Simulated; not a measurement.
# TeSr, r2SCAN: a self-consistent calculation at fixed positions

Program: an electronic-structure code (development build), plane waves with its own PAW datasets. The cell is a crystal's, with a point defect. It was generated, and needn't be a real material.

## Input

Lengths are in Å, energies in eV and positions fractional. Keys for the starting density, mixing and convergence are left out.

```yaml
crystal:
  lattice:
    - [0.07854, 3.316899, 3.278917]
    - [3.336761, 0.012914, 3.344543]
    - [3.318815, 3.364579, 0.03086]
  atoms:
    - { symbol: Te, position: [0.972833, 0.033466, 0.973355] }
    - { symbol: Sr, position: [0.530517, 0.49185, 0.492722] }
kpoints:
  mp_grid: { grid: [5, 5, 5], shift: [0.5, 0.0, 0.5] }
magnetization:
  spin_polarized: false
scf:
  occupations: { method: fermi_dirac }
  lower_state_search: "off"
hamiltonian:
  pseudopotentials: { kind: paw }
  xc: r2scan
basis:
  ecutwfc: 500
```

## Result

- Free energy: -10553.8982 eV per cell, -5276.9491 eV per atom (its zero depends on the PAW datasets)
- Energy extrapolated to zero smearing: -10553.8982 eV per cell
- Valence electrons: 26
- k-points at the start of the run: 63
- Spin: not polarised

Electrons near each atom are the smooth valence density's integral over a sphere (radii in Å: Te 1.40, Sr 1.40). The spheres may overlap, only waves up to 11 Å⁻¹ are summed, and the values aren't ionic charges.

| Atom | Electrons |
|---|---|
| Te 1 | 14.28 |
| Sr 2 | 8.01 |

Long-wave Fourier components of the smooth valence density, as its integral over the cell times exp(-iG·r), in electrons:

| h k l | d, Å | Re | Im |
|---|---|---|---|
| 1 1 1 | 3.865 | 5.50 | 2.03 |
| 0 1 0 | 3.845 | 5.30 | -2.70 |
| 0 0 1 | 3.816 | 5.37 | 1.64 |
| 1 0 0 | 3.744 | 5.41 | 3.02 |
| 1 0 1 | 3.334 | 14.8 | 2.69 |
| 1 1 0 | 3.295 | 15.3 | -1.12 |
| 0 1 1 | 3.287 | 15.3 | 0.05 |
| 1 1 2 | 2.363 | 10.3 | 1.97 |
| 1 2 1 | 2.362 | 10.6 | -0.74 |
| 0 1 -1 | 2.356 | 10.0 | -2.67 |
| 2 1 1 | 2.331 | 9.96 | 1.21 |
| 1 -1 0 | 2.319 | 9.73 | 1.89 |
| 1 0 -1 | 2.294 | 10.1 | -0.71 |
| 1 0 2 | 2.016 | 2.82 | 3.11 |

This state isn't known to be the ground state.
